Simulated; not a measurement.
# Sc2O2Br2, a composed functional: a self-consistent calculation at fixed positions

Program: an electronic-structure code (development build), plane waves with its own PAW datasets. The cell is a known structure type with other elements put in, at an estimated volume. It was generated, and needn't be a real material.

## Input

Lengths are in Å, energies in eV and positions fractional. Keys for the starting density, mixing and convergence are left out.

```yaml
crystal:
  lattice:
    - [3.78833, 0.0, 0.0]
    - [0.0, 3.78833, 0.0]
    - [0.0, 0.0, 6.955099]
  atoms:
    - { symbol: Sc, position: [0.25, 0.25, 0.15763] }
    - { symbol: Sc, position: [0.75, 0.75, 0.84237] }
    - { symbol: O, position: [0.75, 0.25, 0.0] }
    - { symbol: O, position: [0.25, 0.75, 0.0] }
    - { symbol: Br, position: [0.25, 0.25, 0.64087] }
    - { symbol: Br, position: [0.75, 0.75, 0.35913] }
kpoints:
  mp_grid: { grid: [3, 3, 2], shift: [0, 0, 0] }
magnetization:
  spin_polarized: false
scf:
  occupations: { method: fermi_dirac }
hamiltonian:
  pseudopotentials: { kind: paw }
  xc:
    exchange: pbe
    correlation: pbe
    exx: { coeff: 0.361, omega: 0.235 }
basis:
  ecutwfc: 420
```

## Result

The hybrid ran on the mesh above. Its free energy and density were then corrected to a 5×5×3 mesh, by adding the change that a PBE run showed between the two meshes.

- Free energy: -10989.6100 eV per cell, -1831.6017 eV per atom (its zero depends on the PAW datasets)
- Valence electrons: 48
- k-points at the start of the run: 6
- Spin: not polarised

Electrons near each atom are the smooth valence density's integral over a sphere (radii in Å: Sc 1.40, O 0.95, Br 1.40). The spheres may overlap, only waves up to 11 Å⁻¹ are summed, and the values aren't ionic charges.

| Atom | Electrons |
|---|---|
| Sc 1 | 9.41 |
| Sc 2 | 9.41 |
| O 3 | 5.76 |
| O 4 | 5.76 |
| Br 5 | 6.19 |
| Br 6 | 6.19 |

Long-wave Fourier components of the smooth valence density, as the integral over the cell of the density times exp(-iG·r), in electrons:

| h k l | d, Å | Re | Im |
|---|---|---|---|
| 0 0 1 | 6.955 | 14.5 | 0.00 |
| 0 0 2 | 3.478 | 3.14 | 0.00 |
| 0 1 1 | 3.327 | -5.76 | 0.00 |
| 0 1 -1 | 3.327 | 5.76 | 0.00 |
| 1 0 1 | 3.327 | -5.76 | 0.00 |
| 1 0 -1 | 3.327 | 5.76 | 0.00 |
| 1 1 0 | 2.679 | -7.17 | 0.00 |
| 1 -1 0 | 2.679 | 7.17 | 0.00 |
| 0 1 2 | 2.562 | -13.9 | 0.00 |
| 0 1 -2 | 2.562 | 13.9 | 0.00 |
| 1 0 2 | 2.562 | -13.9 | 0.00 |
| 1 0 -2 | 2.562 | 13.9 | 0.00 |
| 1 1 1 | 2.500 | 4.60 | 0.00 |
| 1 1 -1 | 2.500 | 4.60 | 0.00 |

This state isn't known to be the ground state.
